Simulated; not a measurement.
# Cd2Cu2F8, r2SCAN: a self-consistent calculation at fixed positions

Program: an electronic-structure code (development build), plane waves with its own PAW datasets. The cell is a slab in vacuum. It was generated, and needn't be a real material.

## Input

Lengths are in Å, energies in eV and positions fractional. Keys for the starting density, mixing and convergence are left out.

```yaml
crystal:
  lattice:
    - [6.389575, 0.0, 0.0]
    - [2.332291, -4.840521, 0.0]
    - [0.0, 0.0, 21.1205081]
  atoms:
    - { symbol: Cd, position: [0.769665, 0.120189, 0.52952791] }
    - { symbol: Cd, position: [0.545975, 0.733506, 0.41683447] }
    - { symbol: Cu, position: [0.372503, 0.828312, 0.58335841] }
    - { symbol: Cu, position: [0.153535, 0.419199, 0.47286995] }
    - { symbol: F, position: [0.827502, 0.272801, 0.43072845] }
    - { symbol: F, position: [0.04107, 0.297614, 0.53855165] }
    - { symbol: F, position: [0.088658, 0.785498, 0.57028344] }
    - { symbol: F, position: [0.896699, 0.733249, 0.45804152] }
    - { symbol: F, position: [0.278756, 0.541024, 0.40245244] }
    - { symbol: F, position: [0.486086, 0.589173, 0.51348886] }
    - { symbol: F, position: [0.443314, 0.115377, 0.48484755] }
    - { symbol: F, position: [0.643976, 0.865485, 0.59754756] }
kpoints:
  mp_grid: { grid: [3, 4, 1], shift: [0.5, 0.5, 0.0] }
magnetization:
  spin_polarized: false
scf:
  occupations: { method: fermi_dirac }
  lower_state_search: "off"
hamiltonian:
  pseudopotentials: { kind: paw }
  xc: r2scan
efield:
  axis: 3
  dipole_correction: true
basis:
  ecutwfc: 500
```

## Result

- Free energy: -36274.6106 eV per cell, -3022.8842 eV per atom (its zero depends on the PAW datasets)
- Energy extrapolated to zero smearing: -36274.4842 eV per cell
- Valence electrons: 134
- k-points at the start of the run: 6
- Spin: not polarised

Electrons near each atom are the smooth valence density's integral over a sphere (radii in Å: Cd 1.40, Cu 1.40, F 0.96). The spheres may overlap, only waves up to 11 Å⁻¹ are summed, and the values aren't ionic charges.

| Atom | Electrons |
|---|---|
| Cd 1 | 18.47 |
| Cd 2 | 18.34 |
| Cu 3 | 18.70 |
| Cu 4 | 19.32 |
| F 5 | 6.67 |
| F 6 | 6.72 |
| F 7 | 6.70 |
| F 8 | 6.73 |
| F 9 | 6.68 |
| F 10 | 6.73 |
| F 11 | 6.73 |
| F 12 | 6.70 |

Long-wave Fourier components of the smooth valence density, as its integral over the cell times exp(-iG·r), in electrons:

| h k l | d, Å | Re | Im |
|---|---|---|---|
| 0 0 1 | 21.120 | -123 | -0.12 |
| 0 0 2 | 10.560 | 93.2 | 0.13 |
| 0 0 3 | 7.040 | -53.7 | -0.01 |
| 1 0 0 | 5.756 | -14.1 | -3.71 |
| 1 0 1 | 5.554 | 12.1 | 3.46 |
| 1 0 -1 | 5.554 | 9.13 | 2.33 |
| 0 0 4 | 5.280 | 15.5 | -0.10 |
| 1 0 2 | 5.054 | -4.16 | -1.69 |
| 1 0 -2 | 5.054 | 0.96 | 0.10 |
| 1 1 0 | 4.897 | -2.07 | -8.47 |
| 0 1 0 | 4.840 | -1.09 | 17.5 |
| 1 1 1 | 4.770 | 4.11 | 10.3 |
| 1 1 -1 | 4.770 | 0.60 | 1.17 |
| 0 1 1 | 4.718 | -1.84 | 3.00 |

This state isn't known to be the ground state.
